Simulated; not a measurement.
# TiGeNd2, r2SCAN: a self-consistent calculation at fixed positions

Program: an electronic-structure code (development build), plane waves with its own PAW datasets. The cell is a known structure type with other elements put in, then strained and with its atoms displaced. It was generated, and needn't be a real material.

## Input

Lengths are in Å, energies in eV and positions fractional. Keys for the starting density, mixing and convergence are left out.

```yaml
crystal:
  lattice:
    - [-0.046306, 3.558322, 3.445856]
    - [3.404306, -0.039328, 3.438878]
    - [3.39311, 3.540148, -0.028132]
  atoms:
    - { symbol: Ti, position: [0.506552, 0.493339, 0.499232] }
    - { symbol: Ge, position: [0.989987, 0.997267, 0.99282] }
    - { symbol: Nd, position: [0.249613, 0.246342, 0.241904] }
    - { symbol: Nd, position: [0.758157, 0.742806, 0.743271] }
kpoints:
  mp_grid: { grid: [5, 5, 5], shift: [0.0, 0.0, 0.5] }
magnetization:
  spin_polarized: false
scf:
  occupations: { method: fermi_dirac, width: 0.0119 }
  lower_state_search: standard
hamiltonian:
  pseudopotentials: { kind: paw }
  xc: r2scan
basis:
  ecutwfc: 500
```

## Result

- Free energy: -21492.2735 eV per cell, -5373.0684 eV per atom (its zero depends on the PAW datasets)
- Energy extrapolated to zero smearing: -21492.2672 eV per cell
- Valence electrons: 54
- k-points at the start of the run: 63
- Spin: not polarised

Electrons near each atom are the smooth valence density's integral over a sphere (radii in Å: Ti 1.40, Ge 1.40, Nd 1.40). The spheres may overlap, only waves up to 11 Å⁻¹ are summed, and the values aren't ionic charges.

| Atom | Electrons |
|---|---|
| Ti 1 | 10.92 |
| Ge 2 | 13.09 |
| Nd 3 | 11.77 |
| Nd 4 | 11.77 |

Long-wave Fourier components of the smooth valence density, as its integral over the cell times exp(-iG·r), in electrons:

| h k l | d, Å | Re | Im |
|---|---|---|---|
| 1 0 0 | 4.047 | 2.82 | 1.06 |
| 0 1 0 | 4.035 | 2.15 | -0.19 |
| 0 0 1 | 4.019 | 2.42 | 0.47 |
| 1 1 1 | 3.975 | 1.91 | 1.33 |
| 1 0 1 | 3.568 | 2.95 | 0.49 |
| 1 1 0 | 3.456 | 3.18 | 0.70 |
| 0 1 1 | 3.421 | 3.28 | -0.18 |
| 0 1 -1 | 2.490 | 24.6 | -0.14 |
| 1 -1 0 | 2.490 | 24.6 | -0.68 |
| 2 1 1 | 2.475 | 24.2 | 1.69 |
| 1 1 2 | 2.450 | 23.9 | 2.49 |
| 1 0 -1 | 2.444 | 24.0 | -0.80 |
| 1 2 1 | 2.419 | 23.7 | 2.33 |
| 1 -1 1 | 2.148 | 2.74 | 1.11 |

This state isn't known to be the ground state.
